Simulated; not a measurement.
# NbAgO3, PBE +U with spin-orbit coupling: a self-consistent calculation at fixed positions

Program: an electronic-structure code (development build), plane waves with its own PAW datasets. The cell is a known structure type with other elements put in, at an estimated volume. It was generated, and needn't be a real material.

## Input

Lengths are in Å, energies in eV and positions fractional. Keys for the starting density, mixing and convergence are left out.

```yaml
crystal:
  lattice:
    - [3.822821, 0.0, 0.0]
    - [0.0, 3.822821, 0.0]
    - [0.0, 0.0, 3.822821]
  atoms:
    - { symbol: Nb, position: [0.5, 0.5, 0.5], spin: 1, spin_axis: [0.0, 0.0, 1.0] }
    - { symbol: Ag, position: [0.0, 0.0, 0.0] }
    - { symbol: O, position: [0.5, 0.5, 0.0] }
    - { symbol: O, position: [0.0, 0.5, 0.5] }
    - { symbol: O, position: [0.5, 0.0, 0.5] }
kpoints:
  mp_grid: { grid: [5, 5, 5], shift: [0.0, 0.0, 0.0] }
magnetization:
  noncollinear: true
  spin_orbit: true
scf:
  occupations: { method: fermi_dirac }
hamiltonian:
  pseudopotentials: { kind: paw_fr }
  xc: pbe
  hubbard:
    sites: [{ species: Nb, l: d, u_eff: 3.23 }]
    projectors: all-electron-ortho-atomic
basis:
  ecutwfc: 420
```

## Result

- Free energy: -13845.9665 eV per cell, -2769.1933 eV per atom (its zero depends on the PAW datasets)
- Energy extrapolated to zero smearing: -13845.9664 eV per cell
- Valence electrons: 50
- k-points at the start of the run: 18
- Spin: spinor wavefunctions, with every site's spin moment under 0.01 μB

Electrons near each atom are the smooth valence density's integral over a sphere (radii in Å: Nb 1.40, Ag 1.40, O 0.95). The spheres may overlap, only waves up to 11 Å⁻¹ are summed, and the values aren't ionic charges.

| Atom | Electrons |
|---|---|
| Nb 1 | 12.65 |
| Ag 2 | 17.85 |
| O 3 | 5.86 |
| O 4 | 5.86 |
| O 5 | 5.86 |

Eigenvalues of the Hubbard occupation matrices (spin and orbital together):

- Nb 1 4d: 0.27 0.27 0.28 0.28 0.28 0.28 0.36 0.36 0.36 0.36

Long-wave Fourier components of the smooth valence density, as its integral over the cell times exp(-iG·r), in electrons:

| h k l | d, Å | Re | Im |
|---|---|---|---|
| 0 0 1 | 3.823 | 1.31 | 0.00 |
| 0 1 0 | 3.823 | 1.31 | 0.00 |
| 1 0 0 | 3.823 | 1.31 | 0.00 |
| 0 1 1 | 2.703 | 13.4 | 0.00 |
| 0 1 -1 | 2.703 | 13.4 | 0.00 |
| 1 0 1 | 2.703 | 13.4 | 0.00 |
| 1 0 -1 | 2.703 | 13.4 | 0.00 |
| 1 1 0 | 2.703 | 13.4 | 0.00 |
| 1 -1 0 | 2.703 | 13.4 | 0.00 |
| 1 1 1 | 2.207 | 15.6 | 0.00 |
| 1 1 -1 | 2.207 | 15.6 | 0.00 |
| 1 -1 1 | 2.207 | 15.6 | 0.00 |
| 1 -1 -1 | 2.207 | 15.6 | 0.00 |
| 0 0 2 | 1.911 | 20.1 | 0.00 |

This state isn't known to be the ground state.
